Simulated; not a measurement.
# Cl6Ti2Cs2Br, r2SCAN: a self-consistent calculation at fixed positions

Program: an electronic-structure code (development build), plane waves with its own PAW datasets. The cell is a crystal's, with a point defect. It was generated, and needn't be a real material.

## Input

Lengths are in Å, energies in eV and positions fractional. Keys for the starting density, mixing and convergence are left out.

```yaml
crystal:
  lattice:
    - [3.747478, 6.387236, -0.079504]
    - [-4.190038, 6.642748, -0.151219]
    - [0.059547, -0.110606, 6.477393]
  atoms:
    - { symbol: Cl, position: [0.170514, 0.150069, 0.24804] }
    - { symbol: Cl, position: [0.834765, 0.328429, 0.762983] }
    - { symbol: Cl, position: [0.692027, 0.159504, 0.24237] }
    - { symbol: Cl, position: [0.836158, 0.844994, 0.766289] }
    - { symbol: Cl, position: [0.166999, 0.667666, 0.255199] }
    - { symbol: Cl, position: [0.325955, 0.834321, 0.775517] }
    - { symbol: Ti, position: [0.98869, 0.009873, 0.983846] }
    - { symbol: Ti, position: [0.000405, 0.99549, 0.511253] }
    - { symbol: Cs, position: [0.357262, 0.323897, 0.739183] }
    - { symbol: Cs, position: [0.682136, 0.661953, 0.262877] }
    - { symbol: Br, position: [0.373762, 0.414662, 0.23143] }
kpoints:
  mp_grid: { grid: [3, 3, 3], shift: [0.0, 0.5, 0.5] }
magnetization:
  spin_polarized: false
scf:
  occupations: { method: gaussian, width: 0.2018 }
  lower_state_search: "off"
hamiltonian:
  pseudopotentials: { kind: paw }
  xc: r2scan
total_charge: 2
basis:
  ecutwfc: 500
```

## Result

- Free energy: -25697.6475 eV per cell, -2336.1498 eV per atom (its zero depends on the PAW datasets)
- Energy extrapolated to zero smearing: -25697.5527 eV per cell
- Valence electrons: 89
- k-points at the start of the run: 14
- Spin: not polarised

Electrons near each atom are the smooth valence density's integral over a sphere (radii in Å: Cl 1.28, Ti 1.40, Cs 1.40, Br 1.40). The spheres may overlap, only waves up to 11 Å⁻¹ are summed, and the values aren't ionic charges.

| Atom | Electrons |
|---|---|
| Cl 1 | 6.14 |
| Cl 2 | 6.12 |
| Cl 3 | 6.28 |
| Cl 4 | 6.16 |
| Cl 5 | 6.60 |
| Cl 6 | 6.13 |
| Ti 7 | 10.39 |
| Ti 8 | 10.28 |
| Cs 9 | 6.65 |
| Cs 10 | 6.63 |
| Br 11 | 6.75 |

Long-wave Fourier components of the smooth valence density, as its integral over the cell times exp(-iG·r), in electrons:

| h k l | d, Å | Re | Im |
|---|---|---|---|
| 0 1 0 | 6.973 | 16.7 | -3.61 |
| 1 0 0 | 6.577 | 16.7 | -2.31 |
| 1 1 0 | 6.502 | 23.2 | 5.97 |
| 0 0 1 | 6.474 | 1.91 | -3.71 |
| 0 1 -1 | 4.824 | 1.92 | -6.67 |
| 0 1 1 | 4.669 | -0.58 | 5.02 |
| 1 1 -1 | 4.667 | -2.05 | -1.34 |
| 1 0 -1 | 4.622 | 2.78 | -2.90 |
| 1 0 1 | 4.606 | -2.88 | 4.06 |
| 1 1 1 | 4.512 | 4.02 | 0.94 |
| 1 -1 0 | 3.962 | 20.8 | 0.92 |
| 1 2 0 | 3.912 | 18.0 | -4.64 |
| 2 1 0 | 3.702 | 17.9 | -2.99 |
| 0 2 0 | 3.486 | 2.49 | 2.03 |

This state isn't known to be the ground state.
